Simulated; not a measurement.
# Tl2W4, PBEsol: a self-consistent calculation at fixed positions

Program: an electronic-structure code (development build), plane waves with its own PAW datasets. The cell is a known structure type with other elements put in, at an estimated volume. It was generated, and needn't be a real material.

## Input

Lengths are in Å, energies in eV and positions fractional. Keys for the starting density, mixing and convergence are left out.

```yaml
crystal:
  lattice:
    - [5.5720986, 0.0, 0.0]
    - [0.0, 5.5720986, 0.0]
    - [0.0, 0.0, 3.71149517]
  atoms:
    - { symbol: Tl, position: [0.0, 0.0, 0.0] }
    - { symbol: Tl, position: [0.5, 0.5, 0.5] }
    - { symbol: W, position: [0.3024, 0.3024, 0.0] }
    - { symbol: W, position: [0.1976, 0.8024, 0.5] }
    - { symbol: W, position: [0.6976, 0.6976, 0.0] }
    - { symbol: W, position: [0.8024, 0.1976, 0.5] }
kpoints:
  mp_grid: { grid: [3, 3, 5], shift: [0.0, 0.0, 0.0] }
magnetization:
  spin_polarized: false
scf:
  occupations: { method: fermi_dirac, width: 0.0108 }
  lower_state_search: "off"
hamiltonian:
  pseudopotentials: { kind: paw }
  xc: pbesol
basis:
  ecutwfc: 420
```

## Result

- Free energy: -63594.8679 eV per cell, -10599.1447 eV per atom (its zero depends on the PAW datasets)
- Energy extrapolated to zero smearing: -63594.8664 eV per cell
- Valence electrons: 82
- k-points at the start of the run: 9
- Spin: not polarised

Electrons near each atom are the smooth valence density's integral over a sphere (radii in Å: Tl 1.40, W 1.40). The spheres may overlap, only waves up to 11 Å⁻¹ are summed, and the values aren't ionic charges.

| Atom | Electrons |
|---|---|
| Tl 1 | 12.73 |
| Tl 2 | 12.73 |
| W 3 | 12.60 |
| W 4 | 12.60 |
| W 5 | 12.60 |
| W 6 | 12.60 |

Long-wave Fourier components of the smooth valence density, as its integral over the cell times exp(-iG·r), in electrons:

| h k l | d, Å | Re | Im |
|---|---|---|---|
| 1 1 0 | 3.940 | 21.4 | 0.00 |
| 1 -1 0 | 3.940 | 21.4 | 0.00 |
| 0 1 1 | 3.089 | 4.33 | 0.00 |
| 0 1 -1 | 3.089 | 4.33 | 0.00 |
| 1 0 1 | 3.089 | 4.33 | 0.00 |
| 1 0 -1 | 3.089 | 4.33 | 0.00 |
| 0 2 0 | 2.786 | -8.35 | 0.00 |
| 2 0 0 | 2.786 | -8.35 | 0.00 |
| 1 1 1 | 2.702 | -22.9 | 0.00 |
| 1 1 -1 | 2.702 | -22.9 | 0.00 |
| 1 -1 1 | 2.702 | 22.9 | 0.00 |
| 1 -1 -1 | 2.702 | 22.9 | 0.00 |
| 1 2 0 | 2.492 | 13.2 | 0.00 |
| 1 -2 0 | 2.492 | -13.2 | 0.00 |

This state isn't known to be the ground state.
